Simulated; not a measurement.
# Nb4Hf6Ga6, PBE: a self-consistent calculation at fixed positions

Program: an electronic-structure code (development build), plane waves with its own PAW datasets. The cell matches entry 1523236 of the Crystallography Open Database, at 1.018 times its volume per atom.

## Input

Lengths are in Å, energies in eV and positions fractional. Keys for the starting density, mixing and convergence are left out.

```yaml
crystal:
  lattice:
    - [3.96338, 6.864772, 0.0]
    - [-3.96338, 6.864772, 0.0]
    - [0.0, 0.0, 5.480019]
  atoms:
    - { symbol: Nb, position: [0.3333, 0.3334, 0.0] }
    - { symbol: Nb, position: [0.6666, 0.6667, 0.5] }
    - { symbol: Nb, position: [0.6667, 0.6666, 0.0] }
    - { symbol: Nb, position: [0.3334, 0.3333, 0.5] }
    - { symbol: Hf, position: [0.244, 0.756, 0.25] }
    - { symbol: Hf, position: [0.244, 0.0, 0.75] }
    - { symbol: Hf, position: [0.0, 0.244, 0.25] }
    - { symbol: Hf, position: [0.756, 0.244, 0.75] }
    - { symbol: Hf, position: [0.756, 0.0, 0.25] }
    - { symbol: Hf, position: [0.0, 0.756, 0.75] }
    - { symbol: Ga, position: [0.61, 0.39, 0.25] }
    - { symbol: Ga, position: [0.61, 0.0, 0.75] }
    - { symbol: Ga, position: [0.0, 0.61, 0.25] }
    - { symbol: Ga, position: [0.39, 0.61, 0.75] }
    - { symbol: Ga, position: [0.39, 0.0, 0.25] }
    - { symbol: Ga, position: [0.0, 0.39, 0.75] }
kpoints:
  mp_grid: { grid: [3, 3, 4], shift: [0.0, 0.0, 0.5] }
magnetization:
  spin_polarized: false
scf:
  occupations: { method: fermi_dirac }
  lower_state_search: "off"
hamiltonian:
  pseudopotentials: { kind: paw }
  xc: pbe
basis:
  ecutwfc: 420
```

## Result

- Free energy: -135242.7251 eV per cell, -8452.6703 eV per atom (its zero depends on the PAW datasets)
- Energy extrapolated to zero smearing: -135242.5882 eV per cell
- Valence electrons: 286
- k-points at the start of the run: 12
- Spin: not polarised

Electrons near each atom are the smooth valence density's integral over a sphere (radii in Å: Nb 1.40, Hf 1.40, Ga 1.40). The spheres may overlap, only waves up to 11 Å⁻¹ are summed, and the values aren't ionic charges.

| Atom | Electrons |
|---|---|
| Nb 1 | 11.34 |
| Nb 2 | 11.34 |
| Nb 3 | 11.34 |
| Nb 4 | 11.34 |
| Hf 5 | 23.91 |
| Hf 6 | 23.91 |
| Hf 7 | 23.91 |
| Hf 8 | 23.91 |
| Hf 9 | 23.91 |
| Hf 10 | 23.91 |
| Ga 11 | 12.45 |
| Ga 12 | 12.45 |
| Ga 13 | 12.45 |
| Ga 14 | 12.45 |
| Ga 15 | 12.45 |
| Ga 16 | 12.45 |

Long-wave Fourier components of the smooth valence density, as its integral over the cell times exp(-iG·r), in electrons:

| h k l | d, Å | Re | Im |
|---|---|---|---|
| 1 0 0 | 6.865 | 15.4 | 0.00 |
| 0 1 0 | 6.865 | 15.4 | 0.00 |
| 1 1 0 | 6.865 | 15.4 | 0.00 |
| 1 -1 0 | 3.963 | -30.4 | 0.00 |
| 2 1 0 | 3.963 | -30.4 | 0.00 |
| 1 2 0 | 3.963 | -30.4 | 0.00 |
| 2 0 0 | 3.432 | -26.3 | 0.00 |
| 0 2 0 | 3.432 | -26.3 | 0.00 |
| 2 2 0 | 3.432 | -26.4 | 0.00 |
| 1 -1 1 | 3.212 | 26.9 | 0.00 |
| 1 -1 -1 | 3.212 | -26.9 | 0.00 |
| 2 1 1 | 3.212 | -26.9 | 0.00 |
| 2 1 -1 | 3.212 | 26.9 | 0.00 |
| 1 2 1 | 3.212 | 26.9 | 0.00 |

This state isn't known to be the ground state.
